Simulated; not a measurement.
# Mg2Te2, a composed functional: a self-consistent calculation at fixed positions

Program: an electronic-structure code (development build), plane waves with its own PAW datasets. The cell is strained, with displaced atoms. It was generated, and needn't be a real material.

## Input

Lengths are in Å, energies in eV and positions fractional. Keys for the starting density, mixing and convergence are left out.

```yaml
crystal:
  lattice:
    - [2.254513, 3.912293, 0.003918]
    - [-2.218241, 3.891351, 0.021594]
    - [-0.028664, 0.023886, 7.302814]
  atoms:
    - { symbol: Mg, position: [0.334014, 0.322241, 0.98705] }
    - { symbol: Mg, position: [0.679141, 0.646994, 0.514443] }
    - { symbol: Te, position: [0.322516, 0.317645, 0.402509] }
    - { symbol: Te, position: [0.663176, 0.660669, 0.870834] }
kpoints:
  mp_grid: { grid: [3, 3, 2], shift: [0, 0, 0] }
magnetization:
  spin_polarized: false
scf:
  occupations: { method: fermi_dirac, width: 0.0192 }
hamiltonian:
  pseudopotentials: { kind: paw }
  xc:
    exchange: pbe
    correlation: pbe
    exx: { coeff: 0.207, omega: 0.281 }
basis:
  ecutwfc: 420
```

## Result

The hybrid ran on the mesh above. Its free energy and density were then corrected to a 5×5×3 mesh, by adding the change that a PBE run showed between the two meshes.

- Free energy: -17818.8826 eV per cell, -4454.7207 eV per atom (its zero depends on the PAW datasets)
- Valence electrons: 52
- k-points at the start of the run: 10
- Spin: not polarised

Electrons near each atom are the smooth valence density's integral over a sphere (radii in Å: Mg 1.40, Te 1.40). The spheres may overlap, only waves up to 11 Å⁻¹ are summed, and the values aren't ionic charges.

| Atom | Electrons |
|---|---|
| Mg 1 | 8.90 |
| Mg 2 | 9.06 |
| Te 3 | 14.28 |
| Te 4 | 14.34 |

Long-wave Fourier components of the smooth valence density, as its integral over the cell times exp(-iG·r), in electrons:

| h k l | d, Å | Re | Im |
|---|---|---|---|
| 0 0 1 | 7.303 | -1.92 | 3.73 |
| 1 1 0 | 3.902 | -20.4 | -1.89 |
| 1 0 0 | 3.896 | -18.3 | -0.18 |
| 0 1 0 | 3.865 | -18.9 | -1.50 |
| 0 0 2 | 3.651 | 18.2 | 21.2 |
| 1 1 1 | 3.451 | 13.2 | -0.63 |
| 1 0 -1 | 3.443 | 11.6 | 2.78 |
| 1 0 1 | 3.432 | -12.6 | -1.07 |
| 1 1 -1 | 3.432 | -10.1 | -0.15 |
| 0 1 1 | 3.430 | -11.1 | -0.86 |
| 0 1 -1 | 3.402 | 12.8 | 3.59 |
| 1 1 2 | 2.675 | -8.97 | -6.61 |
| 1 0 -2 | 2.669 | -9.19 | 5.15 |
| 0 1 2 | 2.668 | -5.79 | -11.1 |

This state isn't known to be the ground state.
